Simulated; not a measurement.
# Pd2LaPb3, r2SCAN: a self-consistent calculation at fixed positions

Program: an electronic-structure code (development build), plane waves with its own PAW datasets. The cell is a known structure type with other elements put in, then strained and with its atoms displaced. It was generated, and needn't be a real material.

## Input

Lengths are in Å, energies in eV and positions fractional. Keys for the starting density, mixing and convergence are left out.

```yaml
crystal:
  lattice:
    - [3.176075, 5.396124, -0.008198]
    - [-3.170099, 5.392673, -0.030249]
    - [0.017108, -0.017222, 4.905633]
  atoms:
    - { symbol: Pd, position: [0.30573, 0.331699, 0.025141] }
    - { symbol: Pd, position: [0.660378, 0.650644, 0.960774] }
    - { symbol: La, position: [0.003236, 0.953332, 0.977068] }
    - { symbol: Pb, position: [0.527967, 0.451824, 0.440849] }
    - { symbol: Pb, position: [0.500183, 0.018063, 0.554505] }
    - { symbol: Pb, position: [0.981125, 0.51304, 0.559814] }
kpoints:
  mp_grid: { grid: [4, 4, 4], shift: [0.0, 0.0, 0.5] }
magnetization:
  spin_polarized: false
scf:
  occupations: { method: fermi_dirac }
  lower_state_search: "off"
hamiltonian:
  pseudopotentials: { kind: paw }
  xc: r2scan
basis:
  ecutwfc: 500
```

## Result

- Free energy: -56000.0862 eV per cell, -9333.3477 eV per atom (its zero depends on the PAW datasets)
- Energy extrapolated to zero smearing: -56000.0525 eV per cell
- Valence electrons: 89
- k-points at the start of the run: 32
- Spin: not polarised

Electrons near each atom are the smooth valence density's integral over a sphere (radii in Å: Pd 1.40, La 1.40, Pb 1.40). The spheres may overlap, only waves up to 11 Å⁻¹ are summed, and the values aren't ionic charges.

| Atom | Electrons |
|---|---|
| Pd 1 | 17.20 |
| Pd 2 | 17.22 |
| La 3 | 8.02 |
| Pb 4 | 12.09 |
| Pb 5 | 12.10 |
| Pb 6 | 12.11 |

Long-wave Fourier components of the smooth valence density, as its integral over the cell times exp(-iG·r), in electrons:

| h k l | d, Å | Re | Im |
|---|---|---|---|
| 1 0 0 | 5.473 | -17.4 | 1.69 |
| 0 1 0 | 5.467 | -20.5 | -2.44 |
| 1 1 0 | 5.394 | -20.1 | 1.72 |
| 0 0 1 | 4.905 | 6.56 | 6.01 |
| 0 1 -1 | 3.669 | 4.37 | 0.62 |
| 1 0 1 | 3.657 | -2.51 | -0.83 |
| 1 0 -1 | 3.648 | 6.61 | -7.18 |
| 1 1 -1 | 3.642 | -4.69 | 6.28 |
| 0 1 1 | 3.634 | -6.92 | 5.90 |
| 1 1 1 | 3.616 | 4.42 | -10.8 |
| 1 -1 0 | 3.173 | 19.5 | -6.16 |
| 2 1 0 | 3.130 | 19.4 | 5.72 |
| 1 2 0 | 3.127 | 20.0 | 5.57 |
| 2 0 0 | 2.736 | 10.1 | -3.64 |

This state isn't known to be the ground state.
